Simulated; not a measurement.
# Zn2Na2Sb2, a composed functional: a self-consistent calculation at fixed positions

Program: an electronic-structure code (development build), plane waves with its own PAW datasets. The cell is a slab in vacuum. It was generated, and needn't be a real material.

## Input

Lengths are in Å, energies in eV and positions fractional. Keys for the starting density, mixing and convergence are left out.

```yaml
crystal:
  lattice:
    - [4.579941, 0.0, 0.0]
    - [-0.065919, 7.647567, 0.0]
    - [0.0, 0.0, 19.25435652]
  atoms:
    - { symbol: Zn, position: [0.76603, 0.485328, 0.55854147] }
    - { symbol: Zn, position: [0.259514, 0.478725, 0.44316881] }
    - { symbol: Na, position: [0.165876, 0.849969, 0.55657492] }
    - { symbol: Na, position: [0.765731, 0.176688, 0.44145853] }
    - { symbol: Sb, position: [0.209996, 0.275251, 0.55279022] }
    - { symbol: Sb, position: [0.761285, 0.687683, 0.45446993] }
kpoints:
  mp_grid: { grid: [4, 3, 1], shift: [0.0, 0.0, 0.0] }
magnetization:
  spin_polarized: false
scf:
  occupations: { method: gaussian, width: 0.2961 }
  lower_state_search: "off"
hamiltonian:
  pseudopotentials: { kind: paw }
  xc: { exchange: slater, correlation: lda }
efield:
  axis: 3
  dipole_correction: true
basis:
  ecutwfc: 420
```

## Result

- Free energy: -22096.2211 eV per cell, -3682.7035 eV per atom (its zero depends on the PAW datasets)
- Energy extrapolated to zero smearing: -22096.1884 eV per cell
- Valence electrons: 72
- k-points at the start of the run: 7
- Spin: not polarised

Electrons near each atom are the smooth valence density's integral over a sphere (radii in Å: Zn 1.40, Na 1.40, Sb 1.40). The spheres may overlap, only waves up to 11 Å⁻¹ are summed, and the values aren't ionic charges.

| Atom | Electrons |
|---|---|
| Zn 1 | 11.20 |
| Zn 2 | 11.13 |
| Na 3 | 8.20 |
| Na 4 | 8.19 |
| Sb 5 | 13.17 |
| Sb 6 | 13.16 |

Long-wave Fourier components of the smooth valence density, as its integral over the cell times exp(-iG·r), in electrons:

| h k l | d, Å | Re | Im |
|---|---|---|---|
| 0 0 1 | 19.254 | -67.0 | 0.66 |
| 0 0 2 | 9.627 | 53.2 | -1.08 |
| 0 1 0 | 7.648 | -21.1 | -4.12 |
| 0 1 1 | 7.107 | 22.6 | 4.64 |
| 0 1 -1 | 7.107 | 16.7 | 2.59 |
| 0 0 3 | 6.418 | -33.7 | 1.10 |
| 0 1 2 | 5.988 | -20.8 | -4.18 |
| 0 1 -2 | 5.988 | -10.3 | -0.33 |
| 0 1 3 | 4.916 | 16.3 | 3.02 |
| 0 1 -3 | 4.916 | 3.19 | -2.23 |
| 0 0 4 | 4.814 | 12.5 | -0.72 |
| 1 0 0 | 4.580 | 8.75 | 1.29 |
| 1 0 1 | 4.455 | -3.40 | 1.02 |
| 1 0 -1 | 4.455 | -12.9 | -3.61 |

This state isn't known to be the ground state.
